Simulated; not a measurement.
# CrSe, HSE06: a self-consistent calculation at fixed positions

Program: an electronic-structure code (development build), plane waves with its own PAW datasets. The cell is a known structure type with other elements put in, then strained and with its atoms displaced. It was generated, and needn't be a real material.

## Input

Lengths are in Å, energies in eV and positions fractional. Keys for the starting density, mixing and convergence are left out.

```yaml
crystal:
  lattice:
    - [4.892235, -0.006069, -0.005763]
    - [-0.003153, 2.538399, 0.00052]
    - [-0.003145, 0.000546, 2.670159]
  atoms:
    - { symbol: Cr, position: [0.010107, 0.029609, 0.926599], spin: 3.0 }
    - { symbol: Se, position: [0.491361, 0.000116, 0.273806] }
kpoints:
  mp_grid: { grid: [4, 7, 7], shift: [0, 0, 0] }
magnetization:
  spin_polarized: true
scf:
  occupations: { method: fermi_dirac }
hamiltonian:
  pseudopotentials: { kind: paw }
  xc: hse06
basis:
  ecutwfc: 420
```

## Result

- Free energy: -8845.5582 eV per cell, -4422.7791 eV per atom (its zero depends on the PAW datasets)
- Energy extrapolated to zero smearing: -8845.5433 eV per cell
- Valence electrons: 30
- k-points at the start of the run: 99
- Spin: collinear
- Total spin moment of the cell: about 4.4 μB

Electrons near each atom are the smooth valence density's integral over a sphere (radii in Å: Cr 1.40, Se 1.40). The spheres may overlap, only waves up to 11 Å⁻¹ are summed, and the values aren't ionic charges. The spin moments are the program's own, from other spheres that don't overlap.

| Atom | Electrons | Spin moment, μB |
|---|---|---|
| Cr 1 | 13.30 | 3.78 |
| Se 2 | 15.25 | -0.03 |

Long-wave Fourier components of the smooth valence density, as the integral over the cell of the density times exp(-iG·r), in electrons:

| h k l | d, Å | Re | Im |
|---|---|---|---|
| 1 0 0 | 4.892 | -1.72 | -1.49 |
| 0 0 1 | 2.670 | 6.28 | -6.08 |
| 0 1 0 | 2.538 | 17.9 | -1.55 |
| 2 0 0 | 2.446 | 17.3 | -0.04 |
| 1 0 -1 | 2.346 | 8.60 | -12.8 |
| 1 0 1 | 2.341 | 8.07 | 12.0 |
| 1 -1 0 | 2.255 | -1.21 | 0.43 |
| 1 1 0 | 2.251 | -1.39 | -2.35 |
| 0 1 1 | 1.840 | 4.85 | -5.41 |
| 0 1 -1 | 1.839 | 3.86 | 3.38 |
| 2 0 -1 | 1.806 | 3.19 | 3.39 |
| 2 0 1 | 1.802 | 5.35 | -4.95 |
| 2 -1 0 | 1.764 | 12.5 | 1.08 |
| 2 1 0 | 1.759 | 12.2 | -1.05 |

This state isn't known to be the ground state.
